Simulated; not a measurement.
# Pt4Gd2Sn2, r2SCAN: a self-consistent calculation at fixed positions

Program: an electronic-structure code (development build), plane waves with its own PAW datasets. The cell matches entry 1523646 of the Crystallography Open Database, at 1.004 times its volume per atom.

## Input

Lengths are in Å, energies in eV and positions fractional. Keys for the starting density, mixing and convergence are left out.

```yaml
crystal:
  lattice:
    - [4.53731517, 0.0, 0.0]
    - [-2.26865758, 3.92942909, 0.0]
    - [0.0, 0.0, 9.07763452]
  atoms:
    - { symbol: Pt, position: [0.3333, 0.6667, 0.586] }
    - { symbol: Pt, position: [0.6666, 0.3333, 0.086] }
    - { symbol: Pt, position: [0.3333, 0.6667, 0.914] }
    - { symbol: Pt, position: [0.6667, 0.3334, 0.414] }
    - { symbol: Gd, position: [0.3333, 0.6667, 0.25], spin: 7.0 }
    - { symbol: Gd, position: [0.6666, 0.3333, 0.75], spin: 7.0 }
    - { symbol: Sn, position: [0.0, 0.0, 0.0] }
    - { symbol: Sn, position: [0.0, 0.0, 0.5] }
kpoints:
  mp_grid: { grid: [5, 5, 2], shift: [0.0, 0.0, 0.5] }
magnetization:
  spin_polarized: true
scf:
  occupations: { method: fermi_dirac, width: 0.1497 }
  lower_state_search: "off"
hamiltonian:
  pseudopotentials: { kind: paw }
  xc: r2scan
basis:
  ecutwfc: 500
```

## Result

- Free energy: -80925.3094 eV per cell, -10115.6637 eV per atom (its zero depends on the PAW datasets)
- Energy extrapolated to zero smearing: -80925.1995 eV per cell
- Valence electrons: 136
- k-points at the start of the run: 25
- Spin: collinear
- Total spin moment of the cell: about 14.2 μB

Electrons near each atom are the smooth valence density's integral over a sphere (radii in Å: Pt 1.40, Gd 1.40, Sn 1.40). The spheres may overlap, only waves up to 11 Å⁻¹ are summed, and the values aren't ionic charges. The spin moments are the program's own, from other spheres that don't overlap.

| Atom | Electrons | Spin moment, μB |
|---|---|---|
| Pt 1 | 17.11 | -0.04 |
| Pt 2 | 17.11 | -0.04 |
| Pt 3 | 17.11 | -0.04 |
| Pt 4 | 17.11 | -0.04 |
| Gd 5 | 15.72 | 7.04 |
| Gd 6 | 15.72 | 7.04 |
| Sn 7 | 12.43 | -0.01 |
| Sn 8 | 12.43 | -0.01 |

Long-wave Fourier components of the smooth valence density, as its integral over the cell times exp(-iG·r), in electrons:

| h k l | d, Å | Re | Im |
|---|---|---|---|
| 0 0 2 | 4.539 | 21.0 | 0.00 |
| 1 0 0 | 3.929 | -19.6 | -0.01 |
| 1 -1 0 | 3.929 | -19.6 | -0.01 |
| 0 1 0 | 3.929 | -19.6 | 0.00 |
| 1 0 1 | 3.606 | 1.87 | -0.01 |
| 1 0 -1 | 3.606 | -1.88 | 0.00 |
| 1 -1 1 | 3.606 | -1.87 | 0.00 |
| 1 -1 -1 | 3.606 | 1.87 | 0.00 |
| 0 1 1 | 3.606 | -1.86 | 0.00 |
| 0 1 -1 | 3.606 | 1.87 | -0.01 |
| 1 0 2 | 2.971 | 16.3 | 0.01 |
| 1 0 -2 | 2.971 | 16.3 | 0.00 |
| 1 -1 2 | 2.971 | 16.3 | 0.00 |
| 1 -1 -2 | 2.971 | 16.3 | 0.00 |

This state isn't known to be the ground state.
